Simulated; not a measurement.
# CrB2, a composed functional: a self-consistent calculation at fixed positions

Program: an electronic-structure code (development build), plane waves with its own PAW datasets. The cell is a known structure type with other elements put in, at an estimated volume. It was generated, and needn't be a real material.

## Input

Lengths are in Å, energies in eV and positions fractional. Keys for the starting density, mixing and convergence are left out.

```yaml
crystal:
  lattice:
    - [2.9574558, 0.0, 0.0]
    - [-1.4787274, 2.56123604, 0.0]
    - [0.0, 0.0, 3.02692613]
  atoms:
    - { symbol: Cr, position: [0.0, 0.0, 0.0] }
    - { symbol: B, position: [0.3333, 0.6667, 0.5] }
    - { symbol: B, position: [0.6666, 0.3333, 0.5] }
kpoints:
  mp_grid: { grid: [7, 7, 6], shift: [0.0, 0.0, 0.0] }
magnetization:
  spin_polarized: false
scf:
  occupations: { method: tetrahedron }
  lower_state_search: "off"
hamiltonian:
  pseudopotentials: { kind: paw }
  xc: { exchange: { slater: 0.44, b88: 0.56 }, correlation: vwn5 }
basis:
  ecutwfc: 420
```

## Result

- Free energy: -3683.7755 eV per cell, -1227.9252 eV per atom (its zero depends on the PAW datasets)
- Valence electrons: 20
- k-points at the start of the run: 64
- Spin: not polarised

Electrons near each atom are the smooth valence density's integral over a sphere (radii in Å: Cr 1.40, B 1.15). The spheres may overlap, only waves up to 11 Å⁻¹ are summed, and the values aren't ionic charges.

| Atom | Electrons |
|---|---|
| Cr 1 | 14.09 |
| B 2 | 3.59 |
| B 3 | 3.59 |

Long-wave Fourier components of the smooth valence density, as its integral over the cell times exp(-iG·r), in electrons:

| h k l | d, Å | Re | Im |
|---|---|---|---|
| 0 0 1 | 3.027 | 6.59 | 0.00 |
| 0 1 0 | 2.561 | 7.27 | 0.00 |
| 1 0 0 | 2.561 | 7.27 | 0.00 |
| 1 -1 0 | 2.561 | 7.27 | 0.00 |
| 0 1 1 | 1.955 | 6.96 | 0.00 |
| 0 1 -1 | 1.955 | 6.96 | 0.00 |
| 1 0 1 | 1.955 | 6.96 | 0.00 |
| 1 0 -1 | 1.955 | 6.96 | 0.00 |
| 1 -1 1 | 1.955 | 6.96 | 0.00 |
| 1 -1 -1 | 1.955 | 6.96 | 0.00 |
| 0 0 2 | 1.514 | 4.76 | 0.00 |
| 1 1 0 | 1.479 | 4.40 | 0.00 |
| 1 -2 0 | 1.479 | 4.40 | 0.00 |
| 2 -1 0 | 1.479 | 4.40 | 0.00 |

This state isn't known to be the ground state.
